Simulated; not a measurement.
# H8Cl8, BLYP: a self-consistent calculation at fixed positions

Program: an electronic-structure code (development build), plane waves with its own PAW datasets. The cell is a slab in vacuum. It was generated, and needn't be a real material.

## Input

Lengths are in Å, energies in eV and positions fractional. Keys for the starting density, mixing and convergence are left out.

```yaml
crystal:
  lattice:
    - [3.774903, 0.0, 0.0]
    - [1.615869, 3.256632, 0.0]
    - [0.0, 0.0, 41.05844146]
  atoms:
    - { symbol: H, position: [0.053832, 0.100175, 0.20702198] }
    - { symbol: H, position: [0.456977, 0.451033, 0.28539319] }
    - { symbol: H, position: [0.825417, 0.746142, 0.36640184] }
    - { symbol: H, position: [0.186927, 0.106961, 0.44083013] }
    - { symbol: H, position: [0.548479, 0.402973, 0.52005665] }
    - { symbol: H, position: [0.931414, 0.706927, 0.59966096] }
    - { symbol: H, position: [0.255329, 0.08377, 0.67696589] }
    - { symbol: H, position: [0.678487, 0.388023, 0.75432908] }
    - { symbol: Cl, position: [0.822554, 0.695892, 0.24725444] }
    - { symbol: Cl, position: [0.136885, 0.089128, 0.32383029] }
    - { symbol: Cl, position: [0.480769, 0.419641, 0.40386622] }
    - { symbol: Cl, position: [0.910818, 0.735746, 0.47974828] }
    - { symbol: Cl, position: [0.225541, 0.028621, 0.55386851] }
    - { symbol: Cl, position: [0.578787, 0.409649, 0.64018735] }
    - { symbol: Cl, position: [0.984389, 0.717731, 0.71358996] }
    - { symbol: Cl, position: [0.354046, 0.056978, 0.79297802] }
kpoints:
  mp_grid: { grid: [5, 6, 1], shift: [0.0, 0.5, 0.0] }
magnetization:
  spin_polarized: false
scf:
  occupations: { method: methfessel_paxton, width: 0.0518 }
  lower_state_search: "off"
hamiltonian:
  pseudopotentials: { kind: paw }
  xc: blyp
efield:
  axis: 3
  dipole_correction: true
basis:
  ecutwfc: 420
```

## Result

- Free energy: -8784.9659 eV per cell, -549.0604 eV per atom (its zero depends on the PAW datasets)
- Energy extrapolated to zero smearing: -8784.9654 eV per cell
- Valence electrons: 64
- k-points at the start of the run: 15
- Spin: not polarised

Electrons near each atom are the smooth valence density's integral over a sphere (radii in Å: H 0.66, Cl 1.28). The spheres may overlap, only waves up to 11 Å⁻¹ are summed, and the values aren't ionic charges.

| Atom | Electrons |
|---|---|
| H 1 | 0.38 |
| H 2 | 0.33 |
| H 3 | 0.32 |
| H 4 | 0.32 |
| H 5 | 0.32 |
| H 6 | 0.32 |
| H 7 | 0.32 |
| H 8 | 0.32 |
| Cl 9 | 5.90 |
| Cl 10 | 5.93 |
| Cl 11 | 5.93 |
| Cl 12 | 5.94 |
| Cl 13 | 5.93 |
| Cl 14 | 5.93 |
| Cl 15 | 5.94 |
| Cl 16 | 5.86 |

Long-wave Fourier components of the smooth valence density, as its integral over the cell times exp(-iG·r), in electrons:

| h k l | d, Å | Re | Im |
|---|---|---|---|
| 0 0 1 | 41.058 | -30.1 | 2.71 |
| 0 0 2 | 20.529 | -11.4 | 2.57 |
| 0 0 3 | 13.686 | 3.93 | -1.88 |
| 0 0 4 | 10.265 | 8.92 | -2.26 |
| 0 0 5 | 8.212 | 0.55 | -2.19 |
| 0 0 6 | 6.843 | -2.17 | 2.20 |
| 0 0 7 | 5.865 | -4.07 | 5.54 |
| 0 0 8 | 5.132 | -1.05 | -2.40 |
| 0 0 9 | 4.562 | 4.28 | -3.15 |
| 0 0 10 | 4.106 | 1.01 | -4.85 |
| 0 0 11 | 3.733 | -0.23 | 3.83 |
| 0 0 12 | 3.421 | -2.97 | 17.2 |
| 1 0 0 | 3.381 | 2.64 | -2.70 |
| 1 0 1 | 3.370 | 1.96 | -2.16 |

This state isn't known to be the ground state.
